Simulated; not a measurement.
# OsNiO6Sr2, revPBE: a self-consistent calculation at fixed positions

Program: an electronic-structure code (development build), plane waves with its own PAW datasets. The cell is a known structure type with other elements put in, then strained and with its atoms displaced. It was generated, and needn't be a real material.

## Input

Lengths are in Å, energies in eV and positions fractional. Keys for the starting density, mixing and convergence are left out.

```yaml
crystal:
  lattice:
    - [-0.015904, 5.646082, -0.027896]
    - [5.606305, -0.015904, -0.014595]
    - [2.80562, 2.835005, -4.040492]
  atoms:
    - { symbol: Os, position: [0.496625, 0.499772, 0.006124] }
    - { symbol: Ni, position: [0.001135, 0.986051, 0.992259] }
    - { symbol: O, position: [0.220297, 0.289182, 0.989685] }
    - { symbol: O, position: [0.291564, 0.776574, 0.997017] }
    - { symbol: O, position: [0.771088, 0.708717, 0.99471] }
    - { symbol: O, position: [0.722319, 0.214682, 0.007807] }
    - { symbol: O, position: [0.248496, 0.248898, 0.494923] }
    - { symbol: O, position: [0.756334, 0.757398, 0.495957] }
    - { symbol: Sr, position: [0.742045, 0.234031, 0.50955] }
    - { symbol: Sr, position: [0.227206, 0.740107, 0.513983] }
kpoints:
  mp_grid: { grid: [4, 4, 5], shift: [0.0, 0.5, 0.5] }
magnetization:
  spin_polarized: true
  magnetic_field: 244.09
scf:
  occupations: { method: fermi_dirac }
hamiltonian:
  pseudopotentials: { kind: paw }
  xc: revpbe
basis:
  ecutwfc: 420
```

## Result

- Free energy: -27750.0281 eV per cell, -2775.0028 eV per atom (its zero depends on the PAW datasets)
- Energy extrapolated to zero smearing: -27749.9557 eV per cell
- Valence electrons: 90
- k-points at the start of the run: 40
- Spin: collinear
- Total spin moment of the cell: about 4.0 μB

Electrons near each atom are the smooth valence density's integral over a sphere (radii in Å: Os 1.40, Ni 1.38, O 0.95, Sr 1.40). The spheres may overlap, only waves up to 11 Å⁻¹ are summed, and the values aren't ionic charges. The spin moments are the program's own, from other spheres that don't overlap.

| Atom | Electrons | Spin moment, μB |
|---|---|---|
| Os 1 | 15.35 | 0.82 |
| Ni 2 | 17.75 | 1.61 |
| O 3 | 5.66 | 0.13 |
| O 4 | 5.71 | 0.15 |
| O 5 | 5.74 | 0.15 |
| O 6 | 5.65 | 0.14 |
| O 7 | 5.70 | 0.15 |
| O 8 | 5.66 | 0.13 |
| Sr 9 | 8.02 | 0.00 |
| Sr 10 | 8.03 | 0.01 |

Long-wave Fourier components of the smooth valence density, as its integral over the cell times exp(-iG·r), in electrons:

| h k l | d, Å | Re | Im |
|---|---|---|---|
| 1 0 1 | 4.642 | 2.68 | 1.07 |
| 0 1 1 | 4.610 | 1.84 | 2.33 |
| 1 0 0 | 4.599 | 3.84 | -0.14 |
| 0 1 0 | 4.587 | 3.44 | 1.37 |
| 0 0 1 | 4.019 | 24.1 | 1.28 |
| 1 -1 0 | 3.990 | 23.2 | -0.40 |
| 1 1 1 | 3.967 | 23.3 | -0.74 |
| 1 1 2 | 2.838 | 20.7 | 0.42 |
| 1 -1 1 | 2.836 | 20.5 | -0.26 |
| 1 -1 -1 | 2.827 | 20.4 | -0.15 |
| 2 0 1 | 2.823 | 22.5 | 1.46 |
| 1 1 0 | 2.808 | 20.3 | 2.65 |
| 0 2 1 | 2.803 | 22.3 | 2.48 |
| 1 0 2 | 2.430 | 5.71 | 1.75 |

This state isn't known to be the ground state.
